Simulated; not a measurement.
# LuB2Ti3, BLYP with spin-orbit coupling: a self-consistent calculation at fixed positions

Program: an electronic-structure code (development build), plane waves with its own PAW datasets. The cell is a known structure type with other elements put in, at an estimated volume. It was generated, and needn't be a real material.

## Input

Lengths are in Å, energies in eV and positions fractional. Keys for the starting density, mixing and convergence are left out.

```yaml
crystal:
  lattice:
    - [5.21268, 0.0, 0.0]
    - [-2.60634, 4.514314, 0.0]
    - [0.0, 0.0, 3.190257]
  atoms:
    - { symbol: Lu, position: [0.0, 0.0, 0.0] }
    - { symbol: B, position: [0.3333, 0.6667, 0.0] }
    - { symbol: B, position: [0.6666, 0.3333, 0.0] }
    - { symbol: Ti, position: [0.5, 0.0, 0.5], spin: 1, spin_axis: [0.0, 0.0, 1.0] }
    - { symbol: Ti, position: [0.5, 0.5, 0.5], spin: 1, spin_axis: [0.0, 0.0, 1.0] }
    - { symbol: Ti, position: [0.0, 0.5, 0.5], spin: 1, spin_axis: [0.0, 0.0, 1.0] }
kpoints:
  mp_grid: { grid: [4, 4, 6], shift: [0.0, 0.0, 0.5] }
magnetization:
  noncollinear: true
  spin_orbit: true
scf:
  occupations: { method: methfessel_paxton, width: 0.0196 }
hamiltonian:
  pseudopotentials: { kind: paw_fr }
  xc: blyp
basis:
  ecutwfc: 420
```

## Result

- Free energy: -22603.6193 eV per cell, -3767.2699 eV per atom (its zero depends on the PAW datasets)
- Energy extrapolated to zero smearing: -22603.6193 eV per cell
- Valence electrons: 67
- k-points at the start of the run: 30
- Spin: spinor wavefunctions
- Total spin moment of the cell: about (0.0, 0.0, 0.1) μB

Electrons near each atom are the smooth valence density's integral over a sphere (radii in Å: Lu 1.40, B 1.15, Ti 1.40). The spheres may overlap, only waves up to 11 Å⁻¹ are summed, and the values aren't ionic charges. The spin moments are the program's own, under a smooth weight round each atom that overlaps its neighbours', so an atom can show some of a neighbour's spin and they needn't add up to the total.

| Atom | Electrons | Spin moment (x, y, z), μB |
|---|---|---|
| Lu 1 | 23.14 | 0.00, 0.00, 0.01 |
| B 2 | 3.21 | 0.00, 0.00, 0.00 |
| B 3 | 3.21 | 0.00, 0.00, 0.00 |
| Ti 4 | 11.64 | 0.00, 0.00, 0.02 |
| Ti 5 | 11.64 | 0.00, 0.00, 0.02 |
| Ti 6 | 11.64 | 0.00, 0.00, 0.02 |

Long-wave Fourier components of the smooth valence density, as its integral over the cell times exp(-iG·r), in electrons:

| h k l | d, Å | Re | Im |
|---|---|---|---|
| 0 1 0 | 4.514 | 9.00 | 0.00 |
| 1 0 0 | 4.514 | 9.00 | 0.00 |
| 1 -1 0 | 4.514 | 9.00 | 0.00 |
| 0 0 1 | 3.190 | -2.17 | 0.00 |
| 1 1 0 | 2.606 | 11.8 | 0.00 |
| 1 -2 0 | 2.606 | 11.8 | 0.00 |
| 2 -1 0 | 2.606 | 11.8 | 0.00 |
| 0 1 1 | 2.605 | 21.0 | 0.00 |
| 0 1 -1 | 2.605 | 21.0 | 0.00 |
| 1 0 1 | 2.605 | 21.0 | 0.00 |
| 1 0 -1 | 2.605 | 21.0 | 0.00 |
| 1 -1 1 | 2.605 | 21.0 | 0.00 |
| 1 -1 -1 | 2.605 | 21.0 | 0.00 |
| 0 2 0 | 2.257 | 30.0 | 0.00 |

This state isn't known to be the ground state.
